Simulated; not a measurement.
# Fe2Os3Te, PBE: a self-consistent calculation at fixed positions

Program: an electronic-structure code (development build), plane waves with its own PAW datasets. The cell is a known structure type with other elements put in, then strained and with its atoms displaced. It was generated, and needn't be a real material.

## Input

Lengths are in Å, energies in eV and positions fractional. Keys for the starting density, mixing and convergence are left out.

```yaml
crystal:
  lattice:
    - [5.951632, 0.01133, 0.027788]
    - [-2.966004, 5.249396, -0.002911]
    - [0.015608, 0.007123, 3.337727]
  atoms:
    - { symbol: Fe, position: [0.32749, 0.674953, 0.988852] }
    - { symbol: Fe, position: [0.672415, 0.329089, 0.999782] }
    - { symbol: Os, position: [0.483849, 0.999632, 0.500134] }
    - { symbol: Os, position: [0.515237, 0.512348, 0.493345] }
    - { symbol: Os, position: [0.006432, 0.506533, 0.513622] }
    - { symbol: Te, position: [0.997332, 0.99667, 0.007086] }
kpoints:
  mp_grid: { grid: [4, 4, 5], shift: [0.5, 0.5, 0.5] }
magnetization:
  spin_polarized: false
scf:
  occupations: { method: fermi_dirac }
  lower_state_search: "off"
hamiltonian:
  pseudopotentials: { kind: paw }
  xc: pbe
basis:
  ecutwfc: 420
```

## Result

- Free energy: -50086.5488 eV per cell, -8347.7581 eV per atom (its zero depends on the PAW datasets)
- Energy extrapolated to zero smearing: -50086.3431 eV per cell
- Valence electrons: 96
- k-points at the start of the run: 40
- Spin: not polarised

Electrons near each atom are the smooth valence density's integral over a sphere (radii in Å: Fe 1.40, Os 1.40, Te 1.40). The spheres may overlap, only waves up to 11 Å⁻¹ are summed, and the values aren't ionic charges.

| Atom | Electrons |
|---|---|
| Fe 1 | 16.54 |
| Fe 2 | 16.46 |
| Os 3 | 14.83 |
| Os 4 | 14.75 |
| Os 5 | 14.87 |
| Te 6 | 13.72 |

Long-wave Fourier components of the smooth valence density, as its integral over the cell times exp(-iG·r), in electrons:

| h k l | d, Å | Re | Im |
|---|---|---|---|
| 0 1 0 | 5.255 | -13.2 | 2.02 |
| 1 0 0 | 5.187 | -13.2 | -0.39 |
| 1 -1 0 | 5.170 | -15.9 | -1.79 |
| 0 0 1 | 3.338 | 4.34 | 0.88 |
| 1 1 0 | 3.024 | 23.1 | -1.69 |
| 1 -2 0 | 3.014 | 23.1 | -0.66 |
| 2 -1 0 | 2.976 | 22.8 | 3.59 |
| 0 1 1 | 2.823 | 6.19 | -1.86 |
| 1 0 1 | 2.820 | 7.56 | 0.87 |
| 0 1 -1 | 2.812 | 7.49 | 0.38 |
| 1 -1 1 | 2.812 | 4.04 | -1.16 |
| 1 -1 -1 | 2.796 | 5.24 | 2.70 |
| 1 0 -1 | 2.794 | 5.97 | 0.25 |
| 0 2 0 | 2.627 | 19.4 | -1.15 |

This state isn't known to be the ground state.
